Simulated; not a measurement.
# Ni2P2, PBE +U: a self-consistent calculation at fixed positions

Program: an electronic-structure code (development build), plane waves with its own PAW datasets. The cell is a known structure type with other elements put in, at an estimated volume. It was generated, and needn't be a real material.

## Input

Lengths are in Å, energies in eV and positions fractional. Keys for the starting density, mixing and convergence are left out.

```yaml
crystal:
  lattice:
    - [2.59232578, 2.59232578, 0.0]
    - [-2.59232578, 2.59232578, 0.0]
    - [0.0, 0.0, 5.18465157]
  atoms:
    - { symbol: Ni, position: [0.0, 0.0, 0.0], spin: 3.0 }
    - { symbol: Ni, position: [0.5, 0.5, 0.5], spin: 3.0 }
    - { symbol: P, position: [0.5, 0.0, 0.25] }
    - { symbol: P, position: [0.0, 0.5, 0.75] }
kpoints:
  mp_grid: { grid: [5, 5, 4], shift: [0.0, 0.0, 0.0] }
magnetization:
  spin_polarized: true
scf:
  occupations: { method: fermi_dirac }
hamiltonian:
  pseudopotentials: { kind: paw }
  xc: pbe
  hubbard:
    projectors: all-electron-ortho-atomic
    sites: [{ species: Ni, l: d, u_eff: 4.39 }]
basis:
  ecutwfc: 420
```

## Result

- Free energy: -13186.8002 eV per cell, -3296.7000 eV per atom (its zero depends on the PAW datasets)
- Energy extrapolated to zero smearing: -13186.7420 eV per cell
- Valence electrons: 46
- k-points at the start of the run: 51 (the crystal's symmetry wasn't imposed)
- Spin: collinear, with every site's spin moment under 0.01 μB

Electrons near each atom are the smooth valence density's integral over a sphere (radii in Å: Ni 1.38, P 1.39). The spheres may overlap, only waves up to 11 Å⁻¹ are summed, and the values aren't ionic charges.

| Atom | Electrons |
|---|---|
| Ni 1 | 17.90 |
| Ni 2 | 17.90 |
| P 3 | 4.63 |
| P 4 | 4.63 |

Long-wave Fourier components of the smooth valence density, as its integral over the cell times exp(-iG·r), in electrons:

| h k l | d, Å | Re | Im |
|---|---|---|---|
| 0 1 1 | 2.993 | 27.2 | -3.36 |
| 0 1 -1 | 2.993 | 27.2 | 3.36 |
| 1 0 1 | 2.993 | 27.2 | 3.36 |
| 1 0 -1 | 2.993 | 27.2 | -3.36 |
| 0 0 2 | 2.592 | 22.9 | 0.00 |
| 1 1 0 | 2.592 | 22.9 | 0.00 |
| 1 -1 0 | 2.592 | 22.9 | 0.00 |
| 1 1 2 | 1.833 | 19.7 | 0.00 |
| 1 1 -2 | 1.833 | 19.7 | 0.00 |
| 1 -1 2 | 1.833 | 19.7 | 0.00 |
| 1 -1 -2 | 1.833 | 19.7 | 0.00 |
| 0 2 0 | 1.833 | 19.7 | 0.00 |
| 2 0 0 | 1.833 | 19.7 | 0.00 |
| 0 1 3 | 1.563 | 16.4 | -0.34 |

This state isn't known to be the ground state.
